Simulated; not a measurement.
# Sr4F5Cl, PBE: a self-consistent calculation at fixed positions

Program: an electronic-structure code (development build), plane waves with its own PAW datasets. The system is an isolated atom, molecule or cluster in a periodic box.

## Input

Lengths are in Å, energies in eV and positions fractional. Keys for the starting density, mixing and convergence are left out.

```yaml
crystal:
  lattice:
    - [19.672428, 0.0, 0.0]
    - [0.0, 19.672428, 0.0]
    - [0.0, 0.0, 19.672428]
  atoms:
    - { symbol: Sr, position: [0.5, 0.5, 0.5] }
    - { symbol: F, position: [0.5, 0.604876615, 0.428724021] }
    - { symbol: F, position: [0.5, 0.395123385, 0.428724021] }
    - { symbol: F, position: [0.604876615, 0.5, 0.428724021] }
    - { symbol: F, position: [0.395123385, 0.5, 0.428724021] }
    - { symbol: Sr, position: [0.395123385, 0.395123385, 0.357448041] }
    - { symbol: Cl, position: [0.5, 0.5, 0.656135074] }
    - { symbol: F, position: [0.290246769, 0.395123385, 0.428724021] }
    - { symbol: Sr, position: [0.395123385, 0.604876615, 0.357448041] }
    - { symbol: Sr, position: [0.604876615, 0.604876615, 0.357448041] }
kpoints:
  mp_grid: { grid: [1, 1, 1], shift: [0.0, 0.0, 0.0] }
magnetization:
  spin_polarized: false
scf:
  occupations: { method: gaussian, width: 0.0397 }
  lower_state_search: "off"
hamiltonian:
  pseudopotentials: { kind: paw }
  xc: pbe
basis:
  ecutwfc: 420
```

## Result

- Free energy: -19308.2566 eV per cell, -1930.8257 eV per atom (its zero depends on the PAW datasets)
- Energy extrapolated to zero smearing: -19308.2566 eV per cell
- Valence electrons: 82
- k-points at the start of the run: 1
- Spin: not polarised

Electrons near each atom are the smooth valence density's integral over a sphere (radii in Å: Sr 1.40, F 0.96, Cl 1.28). The spheres may overlap, only waves up to 11 Å⁻¹ are summed, and the values aren't ionic charges.

| Atom | Electrons |
|---|---|
| Sr 1 | 7.97 |
| F 2 | 6.68 |
| F 3 | 6.65 |
| F 4 | 6.65 |
| F 5 | 6.68 |
| Sr 6 | 7.95 |
| Cl 7 | 6.15 |
| F 8 | 6.61 |
| Sr 9 | 7.93 |
| Sr 10 | 7.92 |

Long-wave Fourier components of the smooth valence density, as its integral over the cell times exp(-iG·r), in electrons:

| h k l | d, Å | Re | Im |
|---|---|---|---|
| 0 0 1 | 19.672 | -63.4 | -31.2 |
| 0 1 0 | 19.672 | -70.5 | 1.20 |
| 1 0 0 | 19.672 | -66.5 | -12.8 |
| 0 1 1 | 13.911 | 57.5 | 25.1 |
| 0 1 -1 | 13.911 | 52.5 | -23.7 |
| 1 0 1 | 13.911 | 44.0 | 32.6 |
| 1 0 -1 | 13.911 | 58.7 | -12.9 |
| 1 1 0 | 13.911 | 50.0 | 6.57 |
| 1 -1 0 | 13.911 | 65.2 | 13.4 |
| 1 1 1 | 11.358 | -36.2 | -19.3 |
| 1 1 -1 | 11.358 | -41.6 | 7.16 |
| 1 -1 1 | 11.358 | -42.0 | -31.2 |
| 1 -1 -1 | 11.358 | -59.7 | 12.5 |
| 0 0 2 | 9.836 | 22.5 | 46.7 |

This state isn't known to be the ground state.
